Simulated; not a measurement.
# NaScSe2, PBE: a self-consistent calculation at fixed positions

Program: an electronic-structure code (development build), plane waves with its own PAW datasets. The cell is strained, with displaced atoms. It was generated, and needn't be a real material.

## Input

Lengths are in Å, energies in eV and positions fractional. Keys for the starting density, mixing and convergence are left out.

```yaml
crystal:
  lattice:
    - [1.933553, 3.321405, -0.012369]
    - [-2.020544, 3.371629, -0.075171]
    - [0.139609, -2.320026, 7.104746]
  atoms:
    - { symbol: Na, position: [0.975157, 0.007224, 0.990904] }
    - { symbol: Sc, position: [0.50971, 0.446971, 0.488082] }
    - { symbol: Se, position: [0.200825, 0.259171, 0.705846] }
    - { symbol: Se, position: [0.785609, 0.729384, 0.288009] }
kpoints:
  mp_grid: { grid: [5, 5, 3], shift: [0.0, 0.5, 0.0] }
magnetization:
  spin_polarized: false
scf:
  occupations: { method: fermi_dirac }
  lower_state_search: "off"
hamiltonian:
  pseudopotentials: { kind: paw }
  xc: pbe
basis:
  ecutwfc: 420
```

## Result

- Free energy: -14566.6082 eV per cell, -3641.6521 eV per atom (its zero depends on the PAW datasets)
- Energy extrapolated to zero smearing: -14566.6082 eV per cell
- Valence electrons: 52
- k-points at the start of the run: 38
- Spin: not polarised

Electrons near each atom are the smooth valence density's integral over a sphere (radii in Å: Na 1.40, Sc 1.40, Se 1.40). The spheres may overlap, only waves up to 11 Å⁻¹ are summed, and the values aren't ionic charges.

| Atom | Electrons |
|---|---|
| Na 1 | 8.23 |
| Sc 2 | 9.57 |
| Se 3 | 15.12 |
| Se 4 | 15.16 |

Long-wave Fourier components of the smooth valence density, as its integral over the cell times exp(-iG·r), in electrons:

| h k l | d, Å | Re | Im |
|---|---|---|---|
| 0 0 1 | 7.071 | -8.93 | -0.37 |
| 0 0 2 | 3.536 | -6.96 | 1.06 |
| 0 1 0 | 3.375 | -1.77 | -2.65 |
| 1 0 0 | 3.331 | 6.21 | 1.77 |
| 1 1 -1 | 3.317 | 2.24 | -0.85 |
| 0 1 -1 | 3.312 | -8.44 | 0.68 |
| 1 0 -1 | 3.195 | -9.47 | -0.76 |
| 1 1 0 | 3.167 | -9.18 | 0.78 |
| 1 1 -2 | 2.862 | 32.4 | 1.51 |
| 1 0 1 | 2.860 | 30.6 | 2.59 |
| 0 1 1 | 2.835 | 32.7 | 3.59 |
| 0 1 -2 | 2.726 | 12.4 | -2.14 |
| 1 0 -2 | 2.619 | 5.74 | 1.46 |
| 1 1 1 | 2.595 | 9.17 | -0.04 |

This state isn't known to be the ground state.
